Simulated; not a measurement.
# PtI4, a composed functional: a self-consistent calculation at fixed positions

Program: an electronic-structure code (development build), plane waves with its own PAW datasets. The cell is a known structure type with other elements put in, then strained and with its atoms displaced. It was generated, and needn't be a real material.

## Input

Lengths are in Å, energies in eV and positions fractional. Keys for the starting density, mixing and convergence are left out.

```yaml
crystal:
  lattice:
    - [5.919174, 0.047746, 0.331434]
    - [0.047746, 5.960924, 0.116231]
    - [0.331434, 0.116231, 6.070532]
  atoms:
    - { symbol: Pt, position: [0.002053, 0.004081, 0.995682] }
    - { symbol: I, position: [0.244943, 0.237863, 0.272423] }
    - { symbol: I, position: [0.761007, 0.719209, 0.253726] }
    - { symbol: I, position: [0.2668, 0.763901, 0.724771] }
    - { symbol: I, position: [0.765117, 0.239713, 0.755725] }
kpoints:
  mp_grid: { grid: [3, 3, 3], shift: [0.5, 0.0, 0.5] }
magnetization:
  spin_polarized: false
scf:
  occupations: { method: fermi_dirac }
  lower_state_search: "off"
hamiltonian:
  pseudopotentials: { kind: paw }
  xc:
    exchange: { pbe: { weight: 1.0, kappa: 1.251, mu: 0.2768 } }
    correlation: { pbe: { weight: 1.0, beta: 0.0593 } }
basis:
  ecutwfc: 420
```

## Result

- Free energy: -42940.0511 eV per cell, -8588.0102 eV per atom (its zero depends on the PAW datasets)
- Energy extrapolated to zero smearing: -42939.9250 eV per cell
- Valence electrons: 86
- k-points at the start of the run: 14
- Spin: not polarised

Electrons near each atom are the smooth valence density's integral over a sphere (radii in Å: Pt 1.40, I 1.40). The spheres may overlap, only waves up to 11 Å⁻¹ are summed, and the values aren't ionic charges.

| Atom | Electrons |
|---|---|
| Pt 1 | 16.90 |
| I 2 | 14.99 |
| I 3 | 15.02 |
| I 4 | 15.02 |
| I 5 | 15.05 |

Long-wave Fourier components of the smooth valence density, as its integral over the cell times exp(-iG·r), in electrons:

| h k l | d, Å | Re | Im |
|---|---|---|---|
| 0 0 1 | 6.039 | 11.5 | 0.35 |
| 0 1 0 | 5.957 | 16.1 | -0.64 |
| 1 0 0 | 5.892 | 16.9 | -0.24 |
| 1 0 1 | 4.470 | 14.0 | 2.85 |
| 0 1 1 | 4.323 | 13.5 | 2.49 |
| 1 1 0 | 4.216 | 13.4 | -6.27 |
| 0 1 -1 | 4.164 | 13.1 | -5.08 |
| 1 -1 0 | 4.162 | 13.2 | -1.40 |
| 1 0 -1 | 4.003 | 13.4 | 4.64 |
| 1 1 1 | 3.641 | 13.0 | 46.4 |
| 1 -1 1 | 3.513 | 6.35 | -44.1 |
| 1 -1 -1 | 3.348 | 16.7 | 43.2 |
| 1 1 -1 | 3.298 | 12.3 | -43.2 |
| 0 0 2 | 3.020 | -28.7 | 1.49 |

This state isn't known to be the ground state.
